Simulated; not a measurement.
# Ga2Ge2Li2, a composed functional: a self-consistent calculation at fixed positions

Program: an electronic-structure code (development build), plane waves with its own PAW datasets. The cell is strained, with displaced atoms. It was generated, and needn't be a real material.

## Input

Lengths are in Å, energies in eV and positions fractional. Keys for the starting density, mixing and convergence are left out.

```yaml
crystal:
  lattice:
    - [4.120306, 0.027901, 0.188559]
    - [-2.03599, 3.63129, -0.127067]
    - [0.306347, -0.06151, 6.951872]
  atoms:
    - { symbol: Ga, position: [0.342054, 0.629881, 0.046794] }
    - { symbol: Ga, position: [0.698139, 0.449452, 0.580616] }
    - { symbol: Ge, position: [0.28417, 0.605215, 0.459044] }
    - { symbol: Ge, position: [0.632792, 0.31558, 0.927278] }
    - { symbol: Li, position: [0.022389, 0.006755, 0.248171] }
    - { symbol: Li, position: [0.016091, 0.978859, 0.698925] }
kpoints:
  mp_grid: { grid: [5, 5, 3], shift: [0.5, 0.0, 0.0] }
magnetization:
  spin_polarized: false
scf:
  occupations: { method: fermi_dirac, width: 0.0244 }
  lower_state_search: "off"
hamiltonian:
  pseudopotentials: { kind: paw }
  xc: { exchange: r2scan, correlation: pbesol }
basis:
  ecutwfc: 500
```

## Result

- Free energy: -16618.6540 eV per cell, -2769.7757 eV per atom (its zero depends on the PAW datasets)
- Energy extrapolated to zero smearing: -16618.6540 eV per cell
- Valence electrons: 60
- k-points at the start of the run: 38
- Spin: not polarised

Electrons near each atom are the smooth valence density's integral over a sphere (radii in Å: Ga 1.40, Ge 1.40, Li 1.40). The spheres may overlap, only waves up to 11 Å⁻¹ are summed, and the values aren't ionic charges.

| Atom | Electrons |
|---|---|
| Ga 1 | 12.12 |
| Ga 2 | 12.40 |
| Ge 3 | 13.18 |
| Ge 4 | 13.18 |
| Li 5 | 2.60 |
| Li 6 | 2.94 |

Long-wave Fourier components of the smooth valence density, as the integral over the cell of the density times exp(-iG·r), in electrons:

| h k l | d, Å | Re | Im |
|---|---|---|---|
| 0 0 1 | 6.930 | -0.71 | 4.61 |
| 0 1 0 | 3.644 | -25.1 | 1.08 |
| 1 0 0 | 3.601 | -14.1 | -1.98 |
| 1 -1 0 | 3.556 | -7.34 | -1.08 |
| 0 0 2 | 3.465 | 25.4 | -1.47 |
| 1 0 1 | 3.290 | -19.7 | -1.51 |
| 1 -1 1 | 3.282 | 11.8 | -0.14 |
| 0 1 -1 | 3.251 | -3.66 | -2.95 |
| 0 1 1 | 3.201 | 13.8 | -7.58 |
| 1 0 -1 | 3.108 | 5.58 | 3.40 |
| 1 -1 -1 | 3.058 | -15.8 | 0.20 |
| 1 -1 2 | 2.597 | -10.5 | 0.07 |
| 1 0 2 | 2.588 | -11.6 | -6.68 |
| 0 1 -2 | 2.535 | -24.9 | 0.72 |

This state isn't known to be the ground state.
